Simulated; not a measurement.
# Cd2Er4S8, PBE: a self-consistent calculation at fixed positions

Program: an electronic-structure code (development build), plane waves with its own PAW datasets. The cell is strained, with displaced atoms. It was generated, and needn't be a real material.

## Input

Lengths are in Å, energies in eV and positions fractional. Keys for the starting density, mixing and convergence are left out.

```yaml
crystal:
  lattice:
    - [0.006192, 5.698376, 5.686882]
    - [5.702084, -0.003689, 5.696764]
    - [5.70063, 5.706803, -0.002235]
  atoms:
    - { symbol: Cd, position: [0.123147, 0.129483, 0.121957] }
    - { symbol: Cd, position: [0.8756, 0.866968, 0.879528] }
    - { symbol: Er, position: [0.503458, 0.497169, 0.511395] }
    - { symbol: Er, position: [0.011951, 0.499725, 0.496266] }
    - { symbol: Er, position: [0.497028, 0.499264, 0.006046] }
    - { symbol: Er, position: [0.503702, 0.000197, 0.499108] }
    - { symbol: S, position: [0.256091, 0.253987, 0.270761] }
    - { symbol: S, position: [0.282533, 0.735506, 0.749589] }
    - { symbol: S, position: [0.264345, 0.255199, 0.726247] }
    - { symbol: S, position: [0.742663, 0.282324, 0.733681] }
    - { symbol: S, position: [0.728972, 0.247406, 0.263717] }
    - { symbol: S, position: [0.743697, 0.741585, 0.753096] }
    - { symbol: S, position: [0.260756, 0.723796, 0.25938] }
    - { symbol: S, position: [0.742545, 0.734397, 0.269086] }
kpoints:
  mp_grid: { grid: [3, 3, 3], shift: [0.5, 0.0, 0.0] }
magnetization:
  spin_polarized: false
scf:
  occupations: { method: fermi_dirac }
  lower_state_search: "off"
hamiltonian:
  pseudopotentials: { kind: paw }
  xc: pbe
basis:
  ecutwfc: 420
```

## Result

- Free energy: -72089.7542 eV per cell, -5149.2682 eV per atom (its zero depends on the PAW datasets)
- Energy extrapolated to zero smearing: -72088.6163 eV per cell
- Valence electrons: 176
- k-points at the start of the run: 14
- Spin: not polarised

Electrons near each atom are the smooth valence density's integral over a sphere (radii in Å: Cd 1.40, Er 1.40, S 1.32). The spheres may overlap, only waves up to 11 Å⁻¹ are summed, and the values aren't ionic charges.

| Atom | Electrons |
|---|---|
| Cd 1 | 18.59 |
| Cd 2 | 18.62 |
| Er 3 | 19.95 |
| Er 4 | 19.93 |
| Er 5 | 19.93 |
| Er 6 | 19.93 |
| S 7 | 5.34 |
| S 8 | 5.34 |
| S 9 | 5.34 |
| S 10 | 5.32 |
| S 11 | 5.32 |
| S 12 | 5.32 |
| S 13 | 5.33 |
| S 14 | 5.32 |

Long-wave Fourier components of the smooth valence density, as its integral over the cell times exp(-iG·r), in electrons:

| h k l | d, Å | Re | Im |
|---|---|---|---|
| 0 1 0 | 6.586 | -18.1 | -0.23 |
| 0 0 1 | 6.584 | -16.3 | -0.01 |
| 1 1 1 | 6.580 | 16.3 | -0.53 |
| 1 0 0 | 6.571 | -17.0 | -0.76 |
| 1 0 1 | 5.704 | 1.08 | -0.97 |
| 0 1 1 | 5.698 | -0.55 | 0.99 |
| 1 1 0 | 5.693 | -1.10 | 1.84 |
| 0 1 -1 | 4.034 | 31.5 | 2.67 |
| 1 1 2 | 4.033 | -31.7 | -3.23 |
| 1 2 1 | 4.030 | -31.5 | -2.29 |
| 1 -1 0 | 4.030 | 31.7 | 1.13 |
| 2 1 1 | 4.025 | -31.8 | -4.41 |
| 1 0 -1 | 4.025 | 31.7 | 1.92 |
| 1 0 2 | 3.441 | -48.9 | 3.17 |

This state isn't known to be the ground state.
